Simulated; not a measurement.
# Y2O2Ca2, a composed functional: a self-consistent calculation at fixed positions

Program: an electronic-structure code (development build), plane waves with its own PAW datasets. The cell is a known structure type with other elements put in, at an estimated volume, with no exact symmetry. It was generated, and needn't be a real material.

## Input

Lengths are in Å, energies in eV and positions fractional. Keys for the starting density, mixing and convergence are left out.

```yaml
crystal:
  lattice:
    - [3.94247715, 0.03979155, -0.01544972]
    - [0.03979155, 4.0214152, 0.10626043]
    - [-0.02908361, 0.20002337, 7.50470879]
  atoms:
    - { symbol: "Y", position: [0.000328, 0.485559, 0.168969] }
    - { symbol: "Y", position: [0.499443, 0.012778, 0.837627] }
    - { symbol: O, position: [0.008167, 0.999815, 0.993035] }
    - { symbol: O, position: [0.465752, 0.509761, 0.001741] }
    - { symbol: Ca, position: [0.97044, 0.496305, 0.599324] }
    - { symbol: Ca, position: [0.524808, 0.000553, 0.35166] }
kpoints:
  mp_grid: { grid: [5, 5, 3], shift: [0.5, 0.5, 0.0] }
magnetization:
  spin_polarized: false
scf:
  occupations: { method: fermi_dirac }
  lower_state_search: "off"
hamiltonian:
  pseudopotentials: { kind: paw }
  xc: { exchange: { pbe: 0.5, rpw86: 0.5 }, correlation: pbe }
basis:
  ecutwfc: 420
```

## Result

- Free energy: -12532.0701 eV per cell, -2088.6784 eV per atom (its zero depends on the PAW datasets)
- Energy extrapolated to zero smearing: -12531.9937 eV per cell
- Valence electrons: 54
- k-points at the start of the run: 38
- Spin: not polarised

Electrons near each atom are the smooth valence density's integral over a sphere (radii in Å: Y 1.40, O 0.95, Ca 1.40). The spheres may overlap, only waves up to 11 Å⁻¹ are summed, and the values aren't ionic charges.

| Atom | Electrons |
|---|---|
| Y 1 | 9.01 |
| Y 2 | 8.96 |
| O 3 | 5.66 |
| O 4 | 5.66 |
| Ca 5 | 8.60 |
| Ca 6 | 8.65 |

Long-wave Fourier components of the smooth valence density, as its integral over the cell times exp(-iG·r), in electrons:

| h k l | d, Å | Re | Im |
|---|---|---|---|
| 0 0 1 | 7.497 | 8.48 | -1.97 |
| 0 1 0 | 4.016 | 0.03 | -1.00 |
| 1 0 0 | 3.942 | 0.06 | 0.88 |
| 0 0 2 | 3.748 | 4.17 | 0.73 |
| 0 1 1 | 3.621 | 1.58 | 2.25 |
| 1 0 -1 | 3.501 | -1.49 | -1.00 |
| 1 0 1 | 3.477 | -1.28 | -4.66 |
| 0 1 -1 | 3.465 | 1.54 | -2.28 |
| 1 1 0 | 2.842 | -11.4 | 0.14 |
| 0 1 2 | 2.816 | -3.00 | 19.7 |
| 1 -1 0 | 2.785 | -11.3 | 0.94 |
| 1 0 -2 | 2.728 | 2.68 | 16.4 |
| 1 0 2 | 2.705 | 2.96 | -18.3 |
| 1 1 1 | 2.686 | 11.2 | 2.09 |

This state isn't known to be the ground state.
